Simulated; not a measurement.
# Ru2PrGe2, PBE: a self-consistent calculation at fixed positions

Program: an electronic-structure code (development build), plane waves with its own PAW datasets. The cell is strained, with displaced atoms. It was generated, and needn't be a real material.

## Input

Lengths are in Å, energies in eV and positions fractional. Keys for the starting density, mixing and convergence are left out.

```yaml
crystal:
  lattice:
    - [0.00436, 4.244051, -0.01292]
    - [4.252839, 0.00436, 0.008382]
    - [2.118746, 2.139392, -4.99728]
  atoms:
    - { symbol: Ru, position: [0.763055, 0.234493, 0.498725] }
    - { symbol: Ru, position: [0.222867, 0.708249, 0.520815] }
    - { symbol: Pr, position: [0.016668, 0.000807, 0.987251] }
    - { symbol: Ge, position: [0.381783, 0.360446, 0.270659] }
    - { symbol: Ge, position: [0.647309, 0.649375, 0.738724] }
kpoints:
  mp_grid: { grid: [5, 5, 4], shift: [0.5, 0.0, 0.0] }
magnetization:
  spin_polarized: true
scf:
  occupations: { method: cold, width: 0.0851 }
hamiltonian:
  pseudopotentials: { kind: paw }
  xc: pbe
basis:
  ecutwfc: 420
```

## Result

- Free energy: -27284.5888 eV per cell, -5456.9178 eV per atom (its zero depends on the PAW datasets)
- Energy extrapolated to zero smearing: -27284.5890 eV per cell
- Valence electrons: 73
- k-points at the start of the run: 51
- Spin: collinear
- Total spin moment of the cell: about 2.1 μB

Electrons near each atom are the smooth valence density's integral over a sphere (radii in Å: Ru 1.40, Pr 1.40, Ge 1.40). The spheres may overlap, only waves up to 11 Å⁻¹ are summed, and the values aren't ionic charges. The spin moments are the program's own, from other spheres that don't overlap.

| Atom | Electrons | Spin moment, μB |
|---|---|---|
| Ru 1 | 15.42 | -0.07 |
| Ru 2 | 15.43 | -0.07 |
| Pr 3 | 10.40 | 2.07 |
| Ge 4 | 13.52 | 0.00 |
| Ge 5 | 13.65 | 0.00 |

Long-wave Fourier components of the smooth valence density, as its integral over the cell times exp(-iG·r), in electrons:

| h k l | d, Å | Re | Im |
|---|---|---|---|
| 0 0 1 | 4.995 | -19.6 | 2.45 |
| 0 1 0 | 3.919 | -7.83 | 0.02 |
| 1 0 1 | 3.915 | -8.34 | 1.62 |
| 0 1 1 | 3.907 | -7.97 | 1.56 |
| 1 0 0 | 3.898 | -4.14 | 0.68 |
| 1 1 1 | 3.007 | 5.74 | -6.27 |
| 1 -1 0 | 3.001 | 5.64 | 0.91 |
| 1 0 2 | 2.628 | 18.5 | -1.89 |
| 0 1 -1 | 2.627 | 22.1 | 0.22 |
| 0 1 2 | 2.617 | 18.9 | -0.46 |
| 1 0 -1 | 2.612 | 15.4 | -2.07 |
| 1 -1 1 | 2.580 | 17.6 | -3.07 |
| 1 1 2 | 2.578 | 20.2 | 2.02 |
| 1 1 0 | 2.575 | 17.1 | 3.53 |

This state isn't known to be the ground state. An open f shell has many self-consistent states, and a run often ends in a higher one.
